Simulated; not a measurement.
# PdPtOF5, PBE with spin-orbit coupling: a self-consistent calculation at fixed positions

Program: an electronic-structure code (development build), plane waves with its own PAW datasets. The cell is a crystal's, with a point defect. It was generated, and needn't be a real material.

## Input

Lengths are in Å, energies in eV and positions fractional. Keys for the starting density, mixing and convergence are left out.

```yaml
crystal:
  lattice:
    - [5.352284, -0.133514, 0.002647]
    - [-2.791768, 4.368813, 0.00831]
    - [0.079592, -2.857498, 4.852969]
  atoms:
    - { symbol: Pd, position: [0.005275, 0.019451, 0.014013], spin: 1, spin_axis: [0.01413, -0.50734, 0.86163] }
    - { symbol: Pt, position: [0.468199, 0.956597, 0.487889] }
    - { symbol: O, position: [0.250452, 0.154261, 0.737837] }
    - { symbol: F, position: [0.594152, 0.844226, 0.717562] }
    - { symbol: F, position: [0.881024, 0.503734, 0.746827] }
    - { symbol: F, position: [0.80121, 0.887813, 0.291805] }
    - { symbol: F, position: [0.446869, 0.188748, 0.277159] }
    - { symbol: F, position: [0.093628, 0.528604, 0.250178] }
kpoints:
  mp_grid: { grid: [4, 5, 4], shift: [0.5, 0.5, 0.0] }
magnetization:
  noncollinear: true
  spin_orbit: true
scf:
  occupations: { method: fermi_dirac, width: 0.0238 }
hamiltonian:
  pseudopotentials: { kind: paw_fr }
  xc: pbe
total_charge: 1
basis:
  ecutwfc: 420
```

## Result

- Free energy: -24137.8354 eV per cell, -3017.2294 eV per atom (its zero depends on the PAW datasets)
- Energy extrapolated to zero smearing: -24137.8353 eV per cell
- Valence electrons: 76
- k-points at the start of the run: 80
- Spin: spinor wavefunctions
- Total spin moment of the cell: about (-0.1, -1.1, 1.5) μB

Electrons near each atom are the smooth valence density's integral over a sphere (radii in Å: Pd 1.40, Pt 1.40, O 0.95, F 0.96). The spheres may overlap, only waves up to 11 Å⁻¹ are summed, and the values aren't ionic charges. The spin moments are the program's own, under a smooth weight round each atom that overlaps its neighbours', so an atom can show some of a neighbour's spin and they needn't add up to the total.

| Atom | Electrons | Spin moment (x, y, z), μB |
|---|---|---|
| Pd 1 | 16.83 | -0.06, -0.36, 0.54 |
| Pt 2 | 17.03 | -0.02, -0.10, 0.11 |
| O 3 | 5.26 | 0.06, -0.37, 0.54 |
| F 4 | 6.66 | -0.01, -0.05, 0.07 |
| F 5 | 6.59 | -0.01, -0.04, 0.06 |
| F 6 | 6.58 | 0.00, -0.03, 0.03 |
| F 7 | 6.57 | -0.02, -0.08, 0.12 |
| F 8 | 6.71 | -0.02, -0.05, 0.06 |

Long-wave Fourier components of the smooth valence density, as its integral over the cell times exp(-iG·r), in electrons:

| h k l | d, Å | Re | Im |
|---|---|---|---|
| 0 0 1 | 4.859 | -4.07 | -3.21 |
| 1 -1 0 | 4.431 | -0.41 | 0.62 |
| 1 0 0 | 4.250 | 1.47 | -0.12 |
| 0 1 -1 | 4.117 | 0.25 | -3.05 |
| 1 -1 1 | 3.917 | 25.0 | -0.13 |
| 1 0 -1 | 3.785 | 29.0 | 2.41 |
| 0 1 0 | 3.709 | 25.7 | 2.20 |
| 1 -1 -1 | 2.870 | 19.1 | -0.51 |
| 1 0 1 | 2.821 | 19.5 | -1.42 |
| 0 1 -2 | 2.774 | 19.3 | 0.34 |
| 2 -1 0 | 2.673 | 9.19 | 3.35 |
| 1 -2 1 | 2.582 | 4.07 | -4.23 |
| 1 1 -1 | 2.473 | 1.71 | 4.18 |
| 1 -1 2 | 2.469 | 4.24 | 1.51 |

This state isn't known to be the ground state.
